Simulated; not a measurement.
# BiTlO2Cl, Hartree-Fock: a self-consistent calculation at fixed positions

Program: an electronic-structure code (development build), plane waves with its own PAW datasets. The cell is a crystal's, with a point defect. It was generated, and needn't be a real material.

## Input

Lengths are in Å, energies in eV and positions fractional. Keys for the starting density, mixing and convergence are left out.

```yaml
crystal:
  lattice:
    - [0.000745, 3.925034, -0.018961]
    - [4.009625, 0.000745, 0.026817]
    - [1.960604, 1.994411, -6.593004]
  atoms:
    - { symbol: Bi, position: [0.150193, 0.155889, 0.693628] }
    - { symbol: Tl, position: [0.907804, 0.898268, 0.304611] }
    - { symbol: O, position: [0.69863, 0.259561, 0.515284] }
    - { symbol: O, position: [0.272511, 0.742002, 0.498438] }
    - { symbol: Cl, position: [0.476373, 0.489032, 0.010295] }
kpoints:
  mp_grid: { grid: [3, 3, 2], shift: [0, 0, 0] }
magnetization:
  spin_polarized: false
scf:
  occupations: { method: fermi_dirac, width: 0.1292 }
hamiltonian:
  pseudopotentials: { kind: paw }
  xc: hf
basis:
  ecutwfc: 420
```

## Result

The hybrid ran on the mesh above. Its free energy and density were then corrected to a 5×5×3 mesh, by adding the change that a PBE run showed between the two meshes.

- Free energy: -25751.7776 eV per cell, -5150.3555 eV per atom (its zero depends on the PAW datasets)
- Valence electrons: 47
- k-points at the start of the run: 10
- Spin: not polarised

Electrons near each atom are the smooth valence density's integral over a sphere (radii in Å: Bi 1.40, Tl 1.40, O 0.95, Cl 1.28). The spheres may overlap, only waves up to 11 Å⁻¹ are summed, and the values aren't ionic charges.

| Atom | Electrons |
|---|---|
| Bi 1 | 12.41 |
| Tl 2 | 11.00 |
| O 3 | 5.75 |
| O 4 | 5.71 |
| Cl 5 | 6.21 |

Long-wave Fourier components of the smooth valence density, as its integral over the cell times exp(-iG·r), in electrons:

| h k l | d, Å | Re | Im |
|---|---|---|---|
| 0 0 1 | 6.596 | -13.4 | 1.44 |
| 0 1 0 | 3.850 | 6.97 | -3.17 |
| 0 1 1 | 3.822 | 4.59 | -0.46 |
| 1 0 1 | 3.772 | 4.52 | -0.61 |
| 1 0 0 | 3.752 | 5.65 | -3.85 |
| 0 0 2 | 3.298 | 1.31 | -2.15 |
| 0 1 -1 | 2.983 | -16.6 | 1.44 |
| 0 1 2 | 2.943 | -19.0 | 2.74 |
| 1 0 2 | 2.942 | -18.7 | 2.45 |
| 1 0 -1 | 2.914 | -13.3 | 1.51 |
| 1 1 1 | 2.805 | 6.66 | -3.97 |
| 1 -1 0 | 2.804 | 8.47 | -0.66 |
| 1 -1 1 | 2.596 | 6.02 | 1.27 |
| 1 1 0 | 2.584 | 10.6 | 0.56 |

This state isn't known to be the ground state.
